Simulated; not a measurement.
# P6Sn2Tl8, r2SCAN: a self-consistent calculation at fixed positions

Program: an electronic-structure code (development build), plane waves with its own PAW datasets. The cell is a crystal's, with a point defect. It was generated, and needn't be a real material.

## Input

Lengths are in Å, energies in eV and positions fractional. Keys for the starting density, mixing and convergence are left out.

```yaml
crystal:
  lattice:
    - [-0.195123, 7.987155, -0.2199]
    - [7.609475, -0.195123, 0.267809]
    - [3.509381, 4.058428, -5.953127]
  atoms:
    - { symbol: P, position: [0.97145, 0.982599, 0.026886] }
    - { symbol: Sn, position: [0.499716, 0.494025, 0.019009] }
    - { symbol: Tl, position: [0.770172, 0.294328, 0.718197] }
    - { symbol: Tl, position: [0.282012, 0.504572, 0.733913] }
    - { symbol: Tl, position: [0.499071, 0.987054, 0.692129] }
    - { symbol: Tl, position: [0.991519, 0.770625, 0.728655] }
    - { symbol: Tl, position: [0.707063, 0.479457, 0.287262] }
    - { symbol: Tl, position: [0.198069, 0.693934, 0.306602] }
    - { symbol: Tl, position: [0.970124, 0.223039, 0.290439] }
    - { symbol: Tl, position: [0.496709, 0.960601, 0.296436] }
    - { symbol: P, position: [0.819062, 0.313548, 0.008663] }
    - { symbol: P, position: [0.325824, 0.156661, 0.012748] }
    - { symbol: P, position: [0.165265, 0.68151, 0.974907] }
    - { symbol: P, position: [0.707681, 0.840635, 0.994979] }
    - { symbol: P, position: [0.269445, 0.277146, 0.50172] }
    - { symbol: Sn, position: [0.75918, 0.745876, 0.517909] }
kpoints:
  mp_grid: { grid: [3, 3, 3], shift: [0.0, 0.0, 0.5] }
magnetization:
  spin_polarized: false
scf:
  occupations: { method: fermi_dirac }
  lower_state_search: "off"
hamiltonian:
  pseudopotentials: { kind: paw }
  xc: r2scan
total_charge: 1
basis:
  ecutwfc: 500
```

## Result

- Free energy: -108304.9798 eV per cell, -6769.0612 eV per atom (its zero depends on the PAW datasets)
- Energy extrapolated to zero smearing: -108304.8569 eV per cell
- Valence electrons: 161
- k-points at the start of the run: 14
- Spin: not polarised

Electrons near each atom are the smooth valence density's integral over a sphere (radii in Å: P 1.39, Sn 1.40, Tl 1.40). The spheres may overlap, only waves up to 11 Å⁻¹ are summed, and the values aren't ionic charges.

| Atom | Electrons |
|---|---|
| P 1 | 4.07 |
| Sn 2 | 12.12 |
| Tl 3 | 11.31 |
| Tl 4 | 11.31 |
| Tl 5 | 11.31 |
| Tl 6 | 11.38 |
| Tl 7 | 11.33 |
| Tl 8 | 11.27 |
| Tl 9 | 11.30 |
| Tl 10 | 11.32 |
| P 11 | 4.41 |
| P 12 | 4.24 |
| P 13 | 4.42 |
| P 14 | 4.51 |
| P 15 | 4.04 |
| Sn 16 | 12.15 |

Long-wave Fourier components of the smooth valence density, as its integral over the cell times exp(-iG·r), in electrons:

| h k l | d, Å | Re | Im |
|---|---|---|---|
| 1 0 1 | 6.792 | -4.27 | -6.68 |
| 0 1 0 | 6.604 | -11.9 | 10.4 |
| 1 0 0 | 6.472 | -7.59 | 11.9 |
| 0 1 1 | 6.219 | -11.6 | -8.74 |
| 0 0 1 | 5.960 | -5.42 | 0.23 |
| 1 -1 0 | 5.632 | -9.35 | 0.24 |
| 1 1 1 | 5.371 | -4.60 | -2.56 |
| 1 -1 1 | 4.281 | 10.4 | 0.35 |
| 1 1 0 | 4.014 | 4.88 | 2.99 |
| 2 0 1 | 3.986 | 3.69 | -3.98 |
| 1 1 2 | 3.967 | -2.63 | 6.56 |
| 1 -1 -1 | 3.928 | 4.79 | -1.53 |
| 0 2 1 | 3.795 | 8.35 | -3.00 |
| 1 0 2 | 3.633 | -2.43 | 10.1 |

This state isn't known to be the ground state.
